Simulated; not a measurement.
# Ru2Si3Ga, a composed functional: a self-consistent calculation at fixed positions

Program: an electronic-structure code (development build), plane waves with its own PAW datasets. The cell is a crystal's, with a point defect. It was generated, and needn't be a real material.

## Input

Lengths are in Å, energies in eV and positions fractional. Keys for the starting density, mixing and convergence are left out.

```yaml
crystal:
  lattice:
    - [3.095728, -0.016423, -0.034371]
    - [-0.016423, 3.024926, -0.035336]
    - [-0.086665, -0.089097, 7.946004]
  atoms:
    - { symbol: Ru, position: [0.711433, 0.76881, 0.719081] }
    - { symbol: Ru, position: [0.182416, 0.333318, 0.281133] }
    - { symbol: Si, position: [0.14844, 0.270837, 0.901287] }
    - { symbol: Ga, position: [0.65334, 0.741011, 0.103377] }
    - { symbol: Si, position: [0.692181, 0.786978, 0.379639] }
    - { symbol: Si, position: [0.23934, 0.2101, 0.576125] }
kpoints:
  mp_grid: { grid: [6, 6, 3], shift: [0.0, 0.5, 0.5] }
magnetization:
  spin_polarized: false
scf:
  occupations: { method: fermi_dirac, width: 0.0645 }
  lower_state_search: "off"
hamiltonian:
  pseudopotentials: { kind: paw }
  xc: { exchange: { rpbe: 0.79, rpw86: 0.21 }, correlation: lyp }
basis:
  ecutwfc: 420
```

## Result

- Free energy: -17496.6590 eV per cell, -2916.1098 eV per atom (its zero depends on the PAW datasets)
- Energy extrapolated to zero smearing: -17496.6340 eV per cell
- Valence electrons: 57
- k-points at the start of the run: 54
- Spin: not polarised

Electrons near each atom are the smooth valence density's integral over a sphere (radii in Å: Ru 1.40, Si 1.40, Ga 1.40). The spheres may overlap, only waves up to 11 Å⁻¹ are summed, and the values aren't ionic charges.

| Atom | Electrons |
|---|---|
| Ru 1 | 15.70 |
| Ru 2 | 16.13 |
| Si 3 | 3.60 |
| Ga 4 | 12.70 |
| Si 5 | 4.74 |
| Si 6 | 4.18 |

Long-wave Fourier components of the smooth valence density, as its integral over the cell times exp(-iG·r), in electrons:

| h k l | d, Å | Re | Im |
|---|---|---|---|
| 0 0 1 | 7.943 | 1.26 | -6.19 |
| 0 0 2 | 3.971 | -17.3 | -7.70 |
| 1 0 0 | 3.095 | -3.19 | 7.14 |
| 0 1 0 | 3.024 | -3.91 | 9.29 |
| 1 0 -1 | 2.906 | 7.77 | 7.65 |
| 1 0 1 | 2.862 | -15.0 | 2.99 |
| 0 1 -1 | 2.848 | 9.83 | 0.29 |
| 0 1 1 | 2.805 | -10.0 | 12.0 |
| 0 0 3 | 2.648 | 6.72 | -7.00 |
| 1 0 -2 | 2.468 | -13.9 | -5.60 |
| 0 1 -2 | 2.433 | -10.1 | 2.31 |
| 1 0 2 | 2.415 | 8.99 | 7.33 |
| 0 1 2 | 2.380 | 15.2 | -0.63 |
| 1 -1 0 | 2.175 | 16.9 | 11.8 |

This state isn't known to be the ground state.
